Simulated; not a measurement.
# MgCdF6, PBE: a self-consistent calculation at fixed positions

Program: an electronic-structure code (development build), plane waves with its own PAW datasets. The cell is a known structure type with other elements put in, then strained and with its atoms displaced. It was generated, and needn't be a real material.

## Input

Lengths are in Å, energies in eV and positions fractional. Keys for the starting density, mixing and convergence are left out.

```yaml
crystal:
  lattice:
    - [2.619218, 4.542046, -0.01165]
    - [-2.623681, 4.544623, 0.010522]
    - [-2.641846, 1.515152, 4.663377]
  atoms:
    - { symbol: Mg, position: [0.007846, 0.996867, 0.993161] }
    - { symbol: Cd, position: [0.489772, 0.018551, 0.475059] }
    - { symbol: F, position: [0.252316, 0.832511, 0.765739] }
    - { symbol: F, position: [0.884818, 0.48112, 0.752261] }
    - { symbol: F, position: [0.620439, 0.138174, 0.763461] }
    - { symbol: F, position: [0.775967, 0.126037, 0.239091] }
    - { symbol: F, position: [0.130378, 0.503297, 0.260801] }
    - { symbol: F, position: [0.377905, 0.855554, 0.225821] }
kpoints:
  mp_grid: { grid: [4, 5, 4], shift: [0.5, 0.0, 0.0] }
magnetization:
  spin_polarized: false
scf:
  occupations: { method: cold, width: 0.092 }
  lower_state_search: "off"
hamiltonian:
  pseudopotentials: { kind: paw }
  xc: pbe
basis:
  ecutwfc: 420
```

## Result

- Free energy: -15026.9992 eV per cell, -1878.3749 eV per atom (its zero depends on the PAW datasets)
- Energy extrapolated to zero smearing: -15026.9930 eV per cell
- Valence electrons: 72
- k-points at the start of the run: 40
- Spin: not polarised

Electrons near each atom are the smooth valence density's integral over a sphere (radii in Å: Mg 1.40, Cd 1.40, F 0.96). The spheres may overlap, only waves up to 11 Å⁻¹ are summed, and the values aren't ionic charges.

| Atom | Electrons |
|---|---|
| Mg 1 | 10.06 |
| Cd 2 | 18.86 |
| F 3 | 6.60 |
| F 4 | 6.62 |
| F 5 | 6.61 |
| F 6 | 6.63 |
| F 7 | 6.68 |
| F 8 | 6.63 |

Long-wave Fourier components of the smooth valence density, as its integral over the cell times exp(-iG·r), in electrons:

| h k l | d, Å | Re | Im |
|---|---|---|---|
| 0 0 1 | 4.652 | -5.73 | -2.13 |
| 0 1 1 | 4.329 | -5.36 | -0.64 |
| 1 1 0 | 4.321 | -4.71 | 1.03 |
| 1 0 0 | 4.307 | -7.04 | -1.96 |
| 1 0 -1 | 3.818 | 26.2 | -1.48 |
| 1 1 1 | 3.807 | 27.4 | 0.79 |
| 0 1 0 | 3.795 | 25.5 | -1.09 |
| 0 1 2 | 2.777 | 17.5 | 1.71 |
| 1 1 -1 | 2.768 | 17.1 | -3.84 |
| 1 0 1 | 2.756 | 14.0 | 2.02 |
| 1 2 1 | 2.624 | 3.52 | -0.80 |
| 2 1 0 | 2.622 | 6.96 | -0.38 |
| 1 -1 -1 | 2.621 | 3.02 | 1.45 |
| 1 0 -2 | 2.386 | -5.70 | 1.30 |

This state isn't known to be the ground state.
